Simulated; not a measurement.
# Ru2Sn8Mg2, a composed functional +U: a self-consistent calculation at fixed positions

Program: an electronic-structure code (development build), plane waves with its own PAW datasets. The cell is strained, with displaced atoms. It was generated, and needn't be a real material.

## Input

Lengths are in Å, energies in eV and positions fractional. Keys for the starting density, mixing and convergence are left out.

```yaml
crystal:
  lattice:
    - [-0.028021, 6.935561, 0.023879]
    - [7.01474, -0.028021, 0.167033]
    - [3.354957, 3.433984, -5.354244]
  atoms:
    - { symbol: Ru, position: [0.2521, 0.235826, 0.487973] }
    - { symbol: Ru, position: [0.76594, 0.715761, 0.512243] }
    - { symbol: Sn, position: [0.731387, 0.533982, 0.22484] }
    - { symbol: Sn, position: [0.497853, 0.031984, 0.265534] }
    - { symbol: Sn, position: [0.043683, 0.194634, 0.28998] }
    - { symbol: Sn, position: [0.23099, 0.729817, 0.255265] }
    - { symbol: Sn, position: [0.798124, 0.322532, 0.710566] }
    - { symbol: Sn, position: [0.988015, 0.797381, 0.718741] }
    - { symbol: Sn, position: [0.4777, 0.990908, 0.709189] }
    - { symbol: Sn, position: [0.276929, 0.482588, 0.697971] }
    - { symbol: Mg, position: [0.020164, 0.999677, 0.981561] }
    - { symbol: Mg, position: [0.505751, 0.516594, 0.996629] }
kpoints:
  mp_grid: { grid: [3, 3, 4], shift: [0.5, 0.5, 0.0] }
magnetization:
  spin_polarized: false
scf:
  occupations: { method: gaussian, width: 0.0246 }
  lower_state_search: "off"
hamiltonian:
  pseudopotentials: { kind: paw }
  xc: { exchange: r2scan, correlation: pbe }
  hubbard:
    projectors: all-electron-ortho-atomic
    sites: [{ species: Ru, l: d, u_eff: 3.4 }]
basis:
  ecutwfc: 500
```

## Result

- Free energy: -63933.5000 eV per cell, -5327.7917 eV per atom (its zero depends on the PAW datasets)
- Energy extrapolated to zero smearing: -63933.5000 eV per cell
- Valence electrons: 164
- k-points at the start of the run: 19
- Spin: not polarised

Electrons near each atom are the smooth valence density's integral over a sphere (radii in Å: Ru 1.40, Sn 1.40, Mg 1.40). The spheres may overlap, only waves up to 11 Å⁻¹ are summed, and the values aren't ionic charges.

| Atom | Electrons |
|---|---|
| Ru 1 | 15.38 |
| Ru 2 | 15.19 |
| Sn 3 | 12.25 |
| Sn 4 | 12.29 |
| Sn 5 | 12.27 |
| Sn 6 | 12.29 |
| Sn 7 | 12.27 |
| Sn 8 | 12.36 |
| Sn 9 | 12.22 |
| Sn 10 | 12.19 |
| Mg 11 | 9.01 |
| Mg 12 | 9.12 |

Eigenvalues of the Hubbard occupation matrices (for one spin):

- Ru 1 4d: 0.73 0.75 0.78 0.80 0.88
- Ru 2 4d: 0.67 0.73 0.79 0.84 0.88

Long-wave Fourier components of the smooth valence density, as its integral over the cell times exp(-iG·r), in electrons:

| h k l | d, Å | Re | Im |
|---|---|---|---|
| 0 1 0 | 6.030 | -0.84 | 1.51 |
| 1 0 0 | 5.869 | 2.34 | -5.30 |
| 1 0 1 | 5.830 | -7.41 | 6.89 |
| 0 1 1 | 5.765 | -2.06 | 1.46 |
| 0 0 1 | 5.445 | -24.3 | 0.23 |
| 1 -1 0 | 4.950 | 15.8 | -12.1 |
| 1 1 1 | 4.909 | 15.2 | -0.43 |
| 1 1 0 | 3.720 | -7.78 | -8.80 |
| 1 -1 1 | 3.718 | -4.39 | -0.48 |
| 1 -1 -1 | 3.610 | -2.54 | 1.49 |
| 1 1 2 | 3.576 | -0.92 | 1.93 |
| 0 2 1 | 3.504 | 6.10 | 7.23 |
| 2 0 1 | 3.468 | 13.1 | -3.25 |
| 0 1 -1 | 3.290 | 0.44 | 6.11 |

This state isn't known to be the ground state.
